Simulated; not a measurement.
# K2NaF6V, r2SCAN: a self-consistent calculation at fixed positions

Program: an electronic-structure code (development build), plane waves with its own PAW datasets. The cell is a known structure type with other elements put in, at an estimated volume. It was generated, and needn't be a real material.

## Input

Lengths are in Å, energies in eV and positions fractional. Keys for the starting density, mixing and convergence are left out.

```yaml
crystal:
  lattice:
    - [0.0, 4.287428, 4.287428]
    - [4.287428, 0.0, 4.287428]
    - [4.287428, 4.287428, 0.0]
  atoms:
    - { symbol: K, position: [0.25, 0.25, 0.25] }
    - { symbol: K, position: [0.75, 0.75, 0.75] }
    - { symbol: Na, position: [0.5, 0.5, 0.5] }
    - { symbol: F, position: [0.76, 0.24, 0.24] }
    - { symbol: F, position: [0.24, 0.76, 0.24] }
    - { symbol: F, position: [0.24, 0.76, 0.76] }
    - { symbol: F, position: [0.76, 0.24, 0.76] }
    - { symbol: F, position: [0.24, 0.24, 0.76] }
    - { symbol: F, position: [0.76, 0.76, 0.24] }
    - { symbol: V, position: [0.0, 0.0, 0.0] }
kpoints:
  mp_grid: { grid: [4, 4, 4], shift: [0.0, 0.0, 0.0] }
magnetization:
  spin_polarized: false
scf:
  occupations: { method: gaussian, width: 0.0917 }
  lower_state_search: "off"
hamiltonian:
  pseudopotentials: { kind: paw }
  xc: r2scan
basis:
  ecutwfc: 500
```

## Result

- Free energy: -12361.5081 eV per cell, -1236.1508 eV per atom (its zero depends on the PAW datasets)
- Energy extrapolated to zero smearing: -12361.4410 eV per cell
- Valence electrons: 82
- k-points at the start of the run: 8
- Spin: not polarised

Electrons near each atom are the smooth valence density's integral over a sphere (radii in Å: K 1.40, Na 1.40, F 0.96, V 1.40). The spheres may overlap, only waves up to 11 Å⁻¹ are summed, and the values aren't ionic charges.

| Atom | Electrons |
|---|---|
| K 1 | 7.79 |
| K 2 | 7.79 |
| Na 3 | 8.53 |
| F 4 | 6.71 |
| F 5 | 6.71 |
| F 6 | 6.71 |
| F 7 | 6.71 |
| F 8 | 6.71 |
| F 9 | 6.71 |
| V 10 | 12.11 |

Long-wave Fourier components of the smooth valence density, as its integral over the cell times exp(-iG·r), in electrons:

| h k l | d, Å | Re | Im |
|---|---|---|---|
| 0 0 1 | 4.951 | 5.13 | 0.00 |
| 0 1 0 | 4.951 | 5.13 | 0.00 |
| 1 0 0 | 4.951 | 5.13 | 0.00 |
| 1 1 1 | 4.951 | 5.13 | 0.00 |
| 0 1 1 | 4.287 | 17.2 | 0.00 |
| 1 0 1 | 4.287 | 17.2 | 0.00 |
| 1 1 0 | 4.287 | 17.2 | 0.00 |
| 0 1 -1 | 3.032 | 14.1 | 0.00 |
| 1 0 -1 | 3.032 | 14.1 | 0.00 |
| 1 1 2 | 3.032 | 14.1 | 0.00 |
| 1 2 1 | 3.032 | 14.1 | 0.00 |
| 1 -1 0 | 3.032 | 14.1 | 0.00 |
| 2 1 1 | 3.032 | 14.1 | 0.00 |
| 0 1 2 | 2.585 | 0.44 | 0.00 |

This state isn't known to be the ground state.
